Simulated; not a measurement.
# ZnCo, a composed functional: a self-consistent calculation at fixed positions

Program: an electronic-structure code (development build), plane waves with its own PAW datasets. The cell is a known structure type with other elements put in, then strained and with its atoms displaced. It was generated, and needn't be a real material.

## Input

Lengths are in Å, energies in eV and positions fractional. Keys for the starting density, mixing and convergence are left out.

```yaml
crystal:
  lattice:
    - [2.839066, 0.06823, -0.0041]
    - [0.06823, 2.907326, -0.009165]
    - [-0.0041, -0.009165, 2.919507]
  atoms:
    - { symbol: Zn, position: [0.970978, 0.951083, 0.98963] }
    - { symbol: Co, position: [0.537012, 0.5085, 0.461901], spin: 3.0 }
kpoints:
  mp_grid: { grid: [6, 6, 6], shift: [0, 0, 0] }
magnetization:
  spin_polarized: true
scf:
  occupations: { method: fermi_dirac }
hamiltonian:
  pseudopotentials: { kind: paw }
  xc:
    exchange: pbe
    correlation: pbe
    exx: { coeff: 0.173, omega: 0.279 }
basis:
  ecutwfc: 420
```

## Result

- Free energy: -8443.3235 eV per cell, -4221.6617 eV per atom (its zero depends on the PAW datasets)
- Energy extrapolated to zero smearing: -8443.3141 eV per cell
- Valence electrons: 29
- k-points at the start of the run: 112
- Spin: collinear
- Total spin moment of the cell: about 1.4 μB

Electrons near each atom are the smooth valence density's integral over a sphere (radii in Å: Zn 1.40, Co 1.39). The spheres may overlap, only waves up to 11 Å⁻¹ are summed, and the values aren't ionic charges. The spin moments are the program's own, from other spheres that don't overlap.

| Atom | Electrons | Spin moment, μB |
|---|---|---|
| Zn 1 | 11.73 | -0.04 |
| Co 2 | 16.75 | 1.52 |

Long-wave Fourier components of the smooth valence density, as its integral over the cell times exp(-iG·r), in electrons:

| h k l | d, Å | Re | Im |
|---|---|---|---|
| 0 0 1 | 2.920 | -3.74 | -2.41 |
| 0 1 0 | 2.905 | -4.49 | 3.21 |
| 1 0 0 | 2.837 | -3.87 | 4.34 |
| 1 1 0 | 2.079 | 15.3 | 0.30 |
| 0 1 -1 | 2.066 | 15.8 | -1.27 |
| 0 1 1 | 2.053 | 15.7 | 4.17 |
| 1 0 -1 | 2.037 | 15.1 | -3.66 |
| 1 0 1 | 2.032 | 16.0 | 1.64 |
| 1 -1 0 | 1.983 | 15.6 | -2.48 |
| 1 1 -1 | 1.699 | -2.09 | 6.39 |
| 1 1 1 | 1.689 | -3.51 | 3.26 |
| 1 -1 1 | 1.642 | -2.59 | -0.79 |
| 1 -1 -1 | 1.639 | -2.00 | 2.21 |
| 0 0 2 | 1.460 | 10.7 | 3.73 |

This state isn't known to be the ground state.
